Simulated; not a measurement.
# VN2Ca, a composed functional: a self-consistent calculation at fixed positions

Program: an electronic-structure code (development build), plane waves with its own PAW datasets. The cell is a known structure type with other elements put in, at an estimated volume. It was generated, and needn't be a real material.

## Input

Lengths are in Å, energies in eV and positions fractional. Keys for the starting density, mixing and convergence are left out.

```yaml
crystal:
  lattice:
    - [3.14773646, 0.0, 0.0]
    - [-1.57386823, 2.72602586, 0.0]
    - [-1.57386823, 0.90867495, 5.46326905]
  atoms:
    - { symbol: V, position: [0.5, 0.5, 0.5] }
    - { symbol: "N", position: [0.2418, 0.7582, 0.7254] }
    - { symbol: "N", position: [0.7582, 0.2418, 0.2746] }
    - { symbol: Ca, position: [0.0, 0.0, 0.0] }
kpoints:
  mp_grid: { grid: [7, 7, 4], shift: [0.0, 0.0, 0.5] }
magnetization:
  spin_polarized: false
scf:
  occupations: { method: fermi_dirac }
  lower_state_search: "off"
hamiltonian:
  pseudopotentials: { kind: paw }
  xc: { exchange: { rpw86: 0.73, pbe: 0.27 }, correlation: pbe }
basis:
  ecutwfc: 420
```

## Result

- Free energy: -5537.4363 eV per cell, -1384.3591 eV per atom (its zero depends on the PAW datasets)
- Energy extrapolated to zero smearing: -5537.3931 eV per cell
- Valence electrons: 33
- k-points at the start of the run: 56
- Spin: not polarised

Electrons near each atom are the smooth valence density's integral over a sphere (radii in Å: V 1.40, N 1.02, Ca 1.40). The spheres may overlap, only waves up to 11 Å⁻¹ are summed, and the values aren't ionic charges.

| Atom | Electrons |
|---|---|
| V 1 | 12.21 |
| N 2 | 4.82 |
| N 3 | 4.82 |
| Ca 4 | 8.92 |

Long-wave Fourier components of the smooth valence density, as its integral over the cell times exp(-iG·r), in electrons:

| h k l | d, Å | Re | Im |
|---|---|---|---|
| 0 0 1 | 5.463 | -4.30 | 0.00 |
| 0 0 2 | 2.732 | 6.74 | 0.00 |
| 0 1 0 | 2.689 | -2.09 | 0.00 |
| 1 0 0 | 2.689 | -2.09 | 0.00 |
| 1 -1 -1 | 2.689 | -2.09 | 0.00 |
| 0 1 1 | 2.587 | 6.33 | 0.00 |
| 1 0 -1 | 2.587 | 6.33 | 0.00 |
| 1 -1 0 | 2.587 | 6.33 | 0.00 |
| 0 1 -1 | 2.270 | 15.8 | 0.00 |
| 1 0 1 | 2.270 | 15.8 | 0.00 |
| 1 -1 -2 | 2.270 | 15.8 | 0.00 |
| 0 1 2 | 2.096 | -1.03 | 0.00 |
| 1 0 -2 | 2.096 | -1.03 | 0.00 |
| 1 -1 1 | 2.096 | -1.03 | 0.00 |

This state isn't known to be the ground state.
